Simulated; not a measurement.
# Ni2Cl6, PBE +U: a self-consistent calculation at fixed positions

Program: an electronic-structure code (development build), plane waves with its own PAW datasets. The cell is a known structure type with other elements put in, at an estimated volume. It was generated, and needn't be a real material.

## Input

Lengths are in Å, energies in eV and positions fractional. Keys for the starting density, mixing and convergence are left out.

```yaml
crystal:
  lattice:
    - [2.64445773, 4.5803307, 0.0]
    - [-2.64445773, 4.5803307, 0.0]
    - [0.0, 0.0, 9.35961687]
  atoms:
    - { symbol: Ni, position: [0.3333, 0.3334, 0.25] }
    - { symbol: Ni, position: [0.6666, 0.6667, 0.75] }
    - { symbol: Cl, position: [0.0, 0.0, 0.25] }
    - { symbol: Cl, position: [0.0, 0.0, 0.75] }
    - { symbol: Cl, position: [0.3333, 0.3334, 0.583] }
    - { symbol: Cl, position: [0.6666, 0.6667, 0.083] }
    - { symbol: Cl, position: [0.3333, 0.3334, 0.917] }
    - { symbol: Cl, position: [0.6667, 0.6667, 0.417] }
kpoints:
  mp_grid: { grid: [4, 4, 2], shift: [0.0, 0.0, 0.0] }
magnetization:
  spin_polarized: true
scf:
  occupations: { method: fermi_dirac, width: 0.1042 }
hamiltonian:
  pseudopotentials: { kind: paw }
  xc: pbe
  hubbard:
    projectors: all-electron-ortho-atomic
    sites:
      - { species: Ni, l: d, u_eff: 4.22 }
      - { species: Cl, l: p, u_eff: 0.0 }
    v: [{ species: [Ni, Cl], l: [d, p], v: 0.47, r_cut: 3.664 }]
basis:
  ecutwfc: 420
```

## Result

- Free energy: -18149.9706 eV per cell, -2268.7463 eV per atom (its zero depends on the PAW datasets)
- Energy extrapolated to zero smearing: -18149.8031 eV per cell
- Valence electrons: 78
- k-points at the start of the run: 20
- Spin: collinear
- Total spin moment of the cell: about 5.6 μB

Electrons near each atom are the smooth valence density's integral over a sphere (radii in Å: Ni 1.38, Cl 1.28). The spheres may overlap, only waves up to 11 Å⁻¹ are summed, and the values aren't ionic charges. The spin moments are the program's own, from other spheres that don't overlap.

| Atom | Electrons | Spin moment, μB |
|---|---|---|
| Ni 1 | 16.37 | 1.62 |
| Ni 2 | 16.37 | 1.62 |
| Cl 3 | 6.00 | 0.25 |
| Cl 4 | 6.00 | 0.25 |
| Cl 5 | 5.96 | 0.44 |
| Cl 6 | 5.96 | 0.44 |
| Cl 7 | 5.96 | 0.44 |
| Cl 8 | 5.96 | 0.44 |

Long-wave Fourier components of the smooth valence density, as its integral over the cell times exp(-iG·r), in electrons:

| h k l | d, Å | Re | Im |
|---|---|---|---|
| 0 0 2 | 4.680 | -30.6 | 0.00 |
| 0 1 0 | 4.580 | -15.2 | 0.01 |
| 1 0 0 | 4.580 | -15.2 | -0.01 |
| 1 1 0 | 4.580 | -15.2 | 0.01 |
| 0 1 1 | 4.114 | -17.5 | 0.01 |
| 0 1 -1 | 4.114 | 17.5 | -0.01 |
| 1 0 1 | 4.114 | -17.5 | -0.01 |
| 1 0 -1 | 4.114 | 17.5 | 0.01 |
| 1 1 1 | 4.114 | 17.5 | 0.00 |
| 1 1 -1 | 4.114 | -17.5 | 0.00 |
| 0 1 2 | 3.273 | 2.18 | -0.01 |
| 0 1 -2 | 3.273 | 2.19 | -0.01 |
| 1 0 2 | 3.273 | 2.19 | 0.01 |
| 1 0 -2 | 3.273 | 2.19 | 0.00 |

This state isn't known to be the ground state.
